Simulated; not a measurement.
# O6Cu3LuBa2, a composed functional: a self-consistent calculation at fixed positions

Program: an electronic-structure code (development build), plane waves with its own PAW datasets. The cell is strained, with displaced atoms. It was generated, and needn't be a real material.

## Input

Lengths are in Å, energies in eV and positions fractional. Keys for the starting density, mixing and convergence are left out.

```yaml
crystal:
  lattice:
    - [3.823591, 0.000415, -0.016348]
    - [0.000415, 3.856545, 0.05879]
    - [-0.050411, 0.181288, 11.63283]
  atoms:
    - { symbol: O, position: [0.030471, 0.984218, 0.146718] }
    - { symbol: O, position: [0.049073, 0.031414, 0.851565] }
    - { symbol: Cu, position: [0.057254, 0.952623, 0.373681] }
    - { symbol: Cu, position: [0.98865, 0.953646, 0.635253] }
    - { symbol: Lu, position: [0.480757, 0.492209, 0.506463] }
    - { symbol: Ba, position: [0.522593, 0.478307, 0.196277] }
    - { symbol: Ba, position: [0.540927, 0.519118, 0.814558] }
    - { symbol: Cu, position: [0.975594, 0.975323, 0.995527] }
    - { symbol: O, position: [0.98983, 0.496167, 0.379279] }
    - { symbol: O, position: [0.516014, 0.05881, 0.377911] }
    - { symbol: O, position: [0.058131, 0.546439, 0.61186] }
    - { symbol: O, position: [0.501507, 0.953472, 0.609748] }
kpoints:
  mp_grid: { grid: [5, 5, 2], shift: [0.0, 0.5, 0.5] }
magnetization:
  spin_polarized: false
scf:
  occupations: { method: fermi_dirac }
  lower_state_search: "off"
hamiltonian:
  pseudopotentials: { kind: paw }
  xc: { exchange: { slater: 0.38, b88: 0.62 }, correlation: lda }
basis:
  ecutwfc: 420
```

## Result

- Free energy: -49880.8892 eV per cell, -4156.7408 eV per atom (its zero depends on the PAW datasets)
- Energy extrapolated to zero smearing: -49880.8398 eV per cell
- Valence electrons: 138
- k-points at the start of the run: 25
- Spin: not polarised

Electrons near each atom are the smooth valence density's integral over a sphere (radii in Å: O 0.95, Cu 1.40, Lu 1.40, Ba 1.40). The spheres may overlap, only waves up to 11 Å⁻¹ are summed, and the values aren't ionic charges.

| Atom | Electrons |
|---|---|
| O 1 | 5.67 |
| O 2 | 5.73 |
| Cu 3 | 19.48 |
| Cu 4 | 19.88 |
| Lu 5 | 23.21 |
| Ba 6 | 7.42 |
| Ba 7 | 7.44 |
| Cu 8 | 19.61 |
| O 9 | 5.72 |
| O 10 | 5.73 |
| O 11 | 5.91 |
| O 12 | 5.76 |

Long-wave Fourier components of the smooth valence density, as its integral over the cell times exp(-iG·r), in electrons:

| h k l | d, Å | Re | Im |
|---|---|---|---|
| 0 0 1 | 11.628 | -34.7 | 1.39 |
| 0 0 2 | 5.814 | 25.6 | 0.17 |
| 0 0 3 | 3.876 | 14.3 | 3.58 |
| 0 1 0 | 3.855 | 26.7 | 11.2 |
| 1 0 0 | 3.824 | 27.1 | -5.85 |
| 0 1 1 | 3.693 | 13.8 | -3.40 |
| 1 0 -1 | 3.642 | 19.7 | 6.79 |
| 0 1 -1 | 3.626 | 20.2 | -4.42 |
| 1 0 1 | 3.623 | 13.6 | 8.71 |
| 0 1 2 | 3.260 | 2.92 | 3.09 |
| 1 0 -2 | 3.207 | -5.85 | -1.86 |
| 1 0 2 | 3.182 | 1.57 | 0.72 |
| 0 1 -2 | 3.168 | -6.89 | -0.14 |
| 0 0 4 | 2.907 | -21.2 | -0.46 |

This state isn't known to be the ground state.
